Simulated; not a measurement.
# Zn4O4Ga2, PBE: a self-consistent calculation at fixed positions

Program: an electronic-structure code (development build), plane waves with its own PAW datasets. The cell is a known structure type with other elements put in, at an estimated volume. It was generated, and needn't be a real material.

## Input

Lengths are in Å, energies in eV and positions fractional. Keys for the starting density, mixing and convergence are left out.

```yaml
crystal:
  lattice:
    - [2.52419, 3.886587, 2.917683]
    - [5.424721, 0.0, 0.0]
    - [-2.52419, 3.886587, -2.917683]
  atoms:
    - { symbol: Zn, position: [0.0, 0.5, 0.5] }
    - { symbol: Zn, position: [0.0, 0.0, 0.5] }
    - { symbol: O, position: [0.641, 0.865, 0.749] }
    - { symbol: O, position: [0.249, 0.635, 0.141] }
    - { symbol: O, position: [0.359, 0.135, 0.251] }
    - { symbol: O, position: [0.751, 0.365, 0.859] }
    - { symbol: Ga, position: [0.375, 0.75, 0.875] }
    - { symbol: Ga, position: [0.625, 0.25, 0.125] }
    - { symbol: Zn, position: [0.5, 0.0, 0.5] }
    - { symbol: Zn, position: [0.0, 0.5, 0.0] }
kpoints:
  mp_grid: { grid: [4, 5, 4], shift: [0.5, 0.0, 0.5] }
magnetization:
  spin_polarized: false
scf:
  occupations: { method: cold, width: 0.0812 }
  lower_state_search: "off"
hamiltonian:
  pseudopotentials: { kind: paw }
  xc: pbe
basis:
  ecutwfc: 420
```

## Result

- Free energy: -23107.4963 eV per cell, -2310.7496 eV per atom (its zero depends on the PAW datasets)
- Energy extrapolated to zero smearing: -23107.4967 eV per cell
- Valence electrons: 98
- k-points at the start of the run: 26
- Spin: not polarised

Electrons near each atom are the smooth valence density's integral over a sphere (radii in Å: Zn 1.40, O 0.95, Ga 1.40). The spheres may overlap, only waves up to 11 Å⁻¹ are summed, and the values aren't ionic charges.

| Atom | Electrons |
|---|---|
| Zn 1 | 11.86 |
| Zn 2 | 11.86 |
| O 3 | 5.75 |
| O 4 | 5.75 |
| O 5 | 5.75 |
| O 6 | 5.75 |
| Ga 7 | 12.19 |
| Ga 8 | 12.19 |
| Zn 9 | 11.90 |
| Zn 10 | 11.90 |

Long-wave Fourier components of the smooth valence density, as its integral over the cell times exp(-iG·r), in electrons:

| h k l | d, Å | Re | Im |
|---|---|---|---|
| 0 0 1 | 4.667 | 1.74 | 0.00 |
| 1 0 0 | 4.667 | -1.74 | 0.00 |
| 0 1 -1 | 4.442 | -7.23 | 0.00 |
| 1 1 0 | 4.442 | -7.23 | 0.00 |
| 1 0 1 | 3.887 | -15.3 | 0.00 |
| 1 0 -1 | 2.918 | -4.48 | 0.00 |
| 1 1 1 | 2.821 | 25.7 | 0.00 |
| 1 -1 1 | 2.821 | -25.7 | 0.00 |
| 0 1 -2 | 2.734 | 6.47 | 0.00 |
| 2 1 0 | 2.734 | -6.47 | 0.00 |
| 1 2 -1 | 2.707 | 5.26 | 0.00 |
| 0 1 1 | 2.500 | -31.3 | 0.00 |
| 1 -1 0 | 2.500 | -31.3 | 0.00 |
| 1 2 0 | 2.396 | 13.1 | 0.00 |

This state isn't known to be the ground state.
